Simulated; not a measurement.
# Nb2Cu2Li2O8, PBE +U: a self-consistent calculation at fixed positions

Program: an electronic-structure code (development build), plane waves with its own PAW datasets. The cell is a known structure type with other elements put in, at an estimated volume. It was generated, and needn't be a real material.

## Input

Lengths are in Å, energies in eV and positions fractional. Keys for the starting density, mixing and convergence are left out.

```yaml
crystal:
  lattice:
    - [0.0, 5.81821883, 0.0]
    - [5.65999548, 0.0, 0.0]
    - [2.82999774, 2.90910941, -4.38118848]
  atoms:
    - { symbol: Nb, position: [0.625, 0.375, 0.25] }
    - { symbol: Nb, position: [0.375, 0.625, 0.75] }
    - { symbol: Cu, position: [0.0, 0.0, 0.0] }
    - { symbol: Cu, position: [0.5, 0.0, 0.0] }
    - { symbol: Li, position: [0.0, 0.0, 0.5] }
    - { symbol: Li, position: [0.0, 0.5, 0.5] }
    - { symbol: O, position: [0.25, 0.25, 0.5] }
    - { symbol: O, position: [0.75, 0.25, 0.5] }
    - { symbol: O, position: [0.75, 0.75, 0.5] }
    - { symbol: O, position: [0.25, 0.75, 0.5] }
    - { symbol: O, position: [0.25, 0.25, 0.0] }
    - { symbol: O, position: [0.25, 0.75, 0.0] }
    - { symbol: O, position: [0.75, 0.25, 0.0] }
    - { symbol: O, position: [0.75, 0.75, 0.0] }
kpoints:
  mp_grid: { grid: [4, 4, 4], shift: [0.0, 0.0, 0.0] }
magnetization:
  spin_polarized: true
scf:
  occupations: { method: methfessel_paxton, width: 0.0132 }
hamiltonian:
  pseudopotentials: { kind: paw }
  xc: pbe
  hubbard:
    projectors: all-electron-ortho-atomic
    sites:
      - { species: Cu, l: d, u_eff: 3.63 }
      - { species: Nb, l: d, u_eff: 2.48 }
basis:
  ecutwfc: 420
```

## Result

- Free energy: -27302.3666 eV per cell, -1950.1690 eV per atom (its zero depends on the PAW datasets)
- Energy extrapolated to zero smearing: -27302.3666 eV per cell
- Valence electrons: 118
- k-points at the start of the run: 36 (the crystal's symmetry wasn't imposed)
- Spin: collinear
- Total spin moment of the cell: about 2.0 μB

Electrons near each atom are the smooth valence density's integral over a sphere (radii in Å: Nb 1.40, Cu 1.40, Li 1.40, O 0.95). The spheres may overlap, only waves up to 11 Å⁻¹ are summed, and the values aren't ionic charges. The spin moments are the program's own, from other spheres that don't overlap.

| Atom | Electrons | Spin moment, μB |
|---|---|---|
| Nb 1 | 13.00 | 0.01 |
| Nb 2 | 13.00 | 0.01 |
| Cu 3 | 18.76 | 0.68 |
| Cu 4 | 18.76 | 0.68 |
| Li 5 | 3.48 | 0.00 |
| Li 6 | 3.48 | 0.00 |
| O 7 | 5.79 | 0.02 |
| O 8 | 5.79 | 0.02 |
| O 9 | 5.79 | 0.02 |
| O 10 | 5.79 | 0.02 |
| O 11 | 5.85 | 0.11 |
| O 12 | 5.85 | 0.11 |
| O 13 | 5.85 | 0.11 |
| O 14 | 5.85 | 0.11 |

Long-wave Fourier components of the smooth valence density, as its integral over the cell times exp(-iG·r), in electrons:

| h k l | d, Å | Re | Im |
|---|---|---|---|
| 1 0 0 | 4.847 | -8.82 | 0.00 |
| 1 0 1 | 4.847 | 8.82 | 0.00 |
| 0 1 0 | 4.754 | 20.0 | 0.00 |
| 0 1 1 | 4.754 | 20.0 | 0.00 |
| 0 0 1 | 4.381 | 27.9 | 0.00 |
| 1 1 0 | 2.977 | 13.2 | 0.00 |
| 1 -1 -1 | 2.977 | 13.2 | 0.00 |
| 1 1 2 | 2.977 | -13.2 | 0.00 |
| 1 -1 1 | 2.977 | -13.2 | 0.00 |
| 2 0 1 | 2.909 | 12.0 | 0.00 |
| 0 2 1 | 2.830 | 37.2 | 0.00 |
| 1 0 -1 | 2.610 | -11.6 | 0.00 |
| 1 0 2 | 2.610 | 11.6 | 0.00 |
| 0 1 2 | 2.596 | 35.0 | 0.00 |

This state isn't known to be the ground state.
